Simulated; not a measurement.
# Zn2CaSb2, r2SCAN: a self-consistent calculation at fixed positions

Program: an electronic-structure code (development build), plane waves with its own PAW datasets. The cell is strained, with displaced atoms. It was generated, and needn't be a real material.

## Input

Lengths are in Å, energies in eV and positions fractional. Keys for the starting density, mixing and convergence are left out.

```yaml
crystal:
  lattice:
    - [4.448637, 0.07314, -0.022192]
    - [-2.160978, 3.757863, 0.034661]
    - [-0.037298, 0.045734, 7.477037]
  atoms:
    - { symbol: Zn, position: [0.279642, 0.600958, 0.615102] }
    - { symbol: Zn, position: [0.683876, 0.325533, 0.386275] }
    - { symbol: Ca, position: [0.950502, 0.894667, 0.002479] }
    - { symbol: Sb, position: [0.370437, 0.674131, 0.237849] }
    - { symbol: Sb, position: [0.712833, 0.316853, 0.725463] }
kpoints:
  mp_grid: { grid: [5, 5, 3], shift: [0.5, 0.5, 0.5] }
magnetization:
  spin_polarized: false
scf:
  occupations: { method: fermi_dirac }
  lower_state_search: "off"
hamiltonian:
  pseudopotentials: { kind: paw }
  xc: r2scan
basis:
  ecutwfc: 500
```

## Result

- Free energy: -21473.3320 eV per cell, -4294.6664 eV per atom (its zero depends on the PAW datasets)
- Energy extrapolated to zero smearing: -21473.3305 eV per cell
- Valence electrons: 64
- k-points at the start of the run: 38
- Spin: not polarised

Electrons near each atom are the smooth valence density's integral over a sphere (radii in Å: Zn 1.40, Ca 1.40, Sb 1.40). The spheres may overlap, only waves up to 11 Å⁻¹ are summed, and the values aren't ionic charges.

| Atom | Electrons |
|---|---|
| Zn 1 | 11.27 |
| Zn 2 | 11.22 |
| Ca 3 | 8.43 |
| Sb 4 | 13.28 |
| Sb 5 | 13.38 |

Long-wave Fourier components of the smooth valence density, as its integral over the cell times exp(-iG·r), in electrons:

| h k l | d, Å | Re | Im |
|---|---|---|---|
| 0 0 1 | 7.476 | -9.09 | -0.22 |
| 1 0 0 | 3.893 | -9.11 | 4.12 |
| 0 1 0 | 3.793 | -15.9 | 1.06 |
| 1 -1 0 | 3.782 | -15.7 | 2.47 |
| 0 0 2 | 3.738 | -11.4 | -5.03 |
| 1 0 -1 | 3.457 | 15.2 | -5.48 |
| 1 0 1 | 3.449 | 4.21 | 6.02 |
| 0 1 1 | 3.400 | 22.5 | 6.25 |
| 1 -1 -1 | 3.395 | 8.64 | 2.19 |
| 0 1 -1 | 3.365 | 4.68 | 9.51 |
| 1 -1 1 | 3.354 | 18.8 | -4.64 |
| 1 0 -2 | 2.700 | 24.9 | 0.37 |
| 1 0 2 | 2.693 | -1.89 | -0.54 |
| 0 1 2 | 2.679 | 20.0 | 6.79 |

This state isn't known to be the ground state.
